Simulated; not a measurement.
# Ti2O4, PBE with spin-orbit coupling: a self-consistent calculation at fixed positions

Program: an electronic-structure code (development build), plane waves with its own PAW datasets. The cell is strained, with displaced atoms. It was generated, and needn't be a real material.

## Input

Lengths are in Å, energies in eV and positions fractional. Keys for the starting density, mixing and convergence are left out.

```yaml
crystal:
  lattice:
    - [-1.97056219, 1.96479533, 4.86473503]
    - [1.88352229, -1.90271548, 4.80546347]
    - [1.96414648, 1.89629978, -4.84005976]
  atoms:
    - { symbol: Ti, position: [0.0141848, 0.00437605, 0.01923424], spin: 1, spin_axis: [-0.31988, 0.79829, -0.51031] }
    - { symbol: Ti, position: [0.74749346, 0.25205508, 0.49158086], spin: 1, spin_axis: [-0.31988, 0.79829, -0.51031] }
    - { symbol: O, position: [0.16547739, 0.16578474, 0.98014803] }
    - { symbol: O, position: [0.93940407, 0.42107846, 0.49741177] }
    - { symbol: O, position: [0.56120758, 0.06212429, 0.47730066] }
    - { symbol: O, position: [0.8221188, 0.8232116, 0.00517708] }
kpoints:
  mp_grid: { grid: [5, 5, 7], shift: [0.0, 0.5, 0.0] }
magnetization:
  noncollinear: true
  spin_orbit: true
scf:
  occupations: { method: gaussian, width: 0.0954 }
hamiltonian:
  pseudopotentials: { kind: paw_fr }
  xc: pbe
total_charge: 1
basis:
  ecutwfc: 420
```

## Result

- Free energy: -7280.9071 eV per cell, -1213.4845 eV per atom (its zero depends on the PAW datasets)
- Energy extrapolated to zero smearing: -7280.9029 eV per cell
- Valence electrons: 47
- k-points at the start of the run: 175
- Spin: spinor wavefunctions, with every site's spin moment under 0.01 μB

Electrons near each atom are the smooth valence density's integral over a sphere (radii in Å: Ti 1.40, O 0.95). The spheres may overlap, only waves up to 11 Å⁻¹ are summed, and the values aren't ionic charges.

| Atom | Electrons |
|---|---|
| Ti 1 | 12.51 |
| Ti 2 | 12.36 |
| O 3 | 5.74 |
| O 4 | 5.76 |
| O 5 | 5.71 |
| O 6 | 5.75 |

Long-wave Fourier components of the smooth valence density, as its integral over the cell times exp(-iG·r), in electrons:

| h k l | d, Å | Re | Im |
|---|---|---|---|
| 1 1 -1 | 4.834 | 0.18 | 0.13 |
| 1 0 0 | 3.601 | 12.5 | 11.2 |
| 1 0 -1 | 3.597 | 11.3 | -12.0 |
| 0 1 -1 | 3.570 | 12.6 | 13.4 |
| 0 1 0 | 3.553 | 12.7 | -12.2 |
| 1 -1 0 | 2.729 | 0.02 | -0.11 |
| 0 0 1 | 2.721 | -0.02 | -1.43 |
| 2 1 -2 | 2.493 | -1.76 | -1.40 |
| 2 1 -1 | 2.490 | -1.60 | 0.34 |
| 1 2 -2 | 2.459 | -1.74 | 2.07 |
| 1 2 -1 | 2.449 | -1.00 | -2.09 |
| 2 2 -2 | 2.417 | 8.18 | -0.54 |
| 2 0 -1 | 2.399 | 2.19 | -0.21 |
| 1 1 -2 | 2.375 | 2.42 | 0.70 |

This state isn't known to be the ground state.
